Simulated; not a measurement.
# BaSnAg2S4, LDA with spin-orbit coupling: a self-consistent calculation at fixed positions

Program: an electronic-structure code (development build), plane waves with its own PAW datasets. The cell is strained, with displaced atoms. It was generated, and needn't be a real material.

## Input

Lengths are in Å, energies in eV and positions fractional. Keys for the starting density, mixing and convergence are left out.

```yaml
crystal:
  lattice:
    - [-3.53983, 4.074562, 3.391757]
    - [3.573315, -4.08861, 3.443212]
    - [3.528039, 4.078257, -3.408393]
  atoms:
    - { symbol: Ba, position: [0.999445, 0.006428, 0.995764] }
    - { symbol: Sn, position: [0.498145, 0.000347, 0.495101] }
    - { symbol: Ag, position: [0.208548, 0.49715, 0.701237] }
    - { symbol: Ag, position: [0.793572, 0.498569, 0.296275] }
    - { symbol: S, position: [0.545161, 0.413099, 0.531534] }
    - { symbol: S, position: [0.874403, 0.012923, 0.476767] }
    - { symbol: S, position: [0.460151, 0.988822, 0.858347] }
    - { symbol: S, position: [0.129878, 0.606934, 0.150012] }
kpoints:
  mp_grid: { grid: [4, 4, 4], shift: [0.0, 0.5, 0.5] }
magnetization:
  noncollinear: true
  spin_orbit: true
scf:
  occupations: { method: fermi_dirac }
hamiltonian:
  pseudopotentials: { kind: paw_fr }
  xc: lda
basis:
  ecutwfc: 420
```

## Result

- Free energy: -30070.7017 eV per cell, -3758.8377 eV per atom (its zero depends on the PAW datasets)
- Energy extrapolated to zero smearing: -30070.7006 eV per cell
- Valence electrons: 86
- k-points at the start of the run: 32
- Spin: spinor wavefunctions, with every site's spin moment under 0.01 μB

Electrons near each atom are the smooth valence density's integral over a sphere (radii in Å: Ba 1.40, Sn 1.40, Ag 1.40, S 1.32). The spheres may overlap, only waves up to 11 Å⁻¹ are summed, and the values aren't ionic charges.

| Atom | Electrons |
|---|---|
| Ba 1 | 7.32 |
| Sn 2 | 12.47 |
| Ag 3 | 18.04 |
| Ag 4 | 18.08 |
| S 5 | 5.33 |
| S 6 | 5.34 |
| S 7 | 5.33 |
| S 8 | 5.37 |

Long-wave Fourier components of the smooth valence density, as the integral over the cell of the density times exp(-iG·r), in electrons:

| h k l | d, Å | Re | Im |
|---|---|---|---|
| 1 -1 0 | 5.362 | -16.3 | 0.27 |
| 0 0 1 | 5.347 | -17.9 | -0.14 |
| 0 1 -1 | 5.248 | 2.51 | -0.47 |
| 1 0 0 | 5.227 | 1.57 | -0.10 |
| 0 1 0 | 4.949 | -13.4 | -0.30 |
| 1 0 -1 | 4.900 | -13.2 | 0.28 |
| 1 -1 1 | 4.076 | -17.8 | 1.16 |
| 1 -1 -1 | 3.550 | 31.6 | -1.32 |
| 1 1 -1 | 3.417 | 29.6 | -0.21 |
| 1 -2 1 | 3.154 | 34.0 | -8.73 |
| 1 0 1 | 3.139 | 33.1 | -8.46 |
| 0 1 -2 | 3.135 | 33.2 | -9.70 |
| 2 -1 0 | 3.132 | 33.9 | 8.64 |
| 1 -2 0 | 2.954 | 2.34 | 5.61 |

This state isn't known to be the ground state.
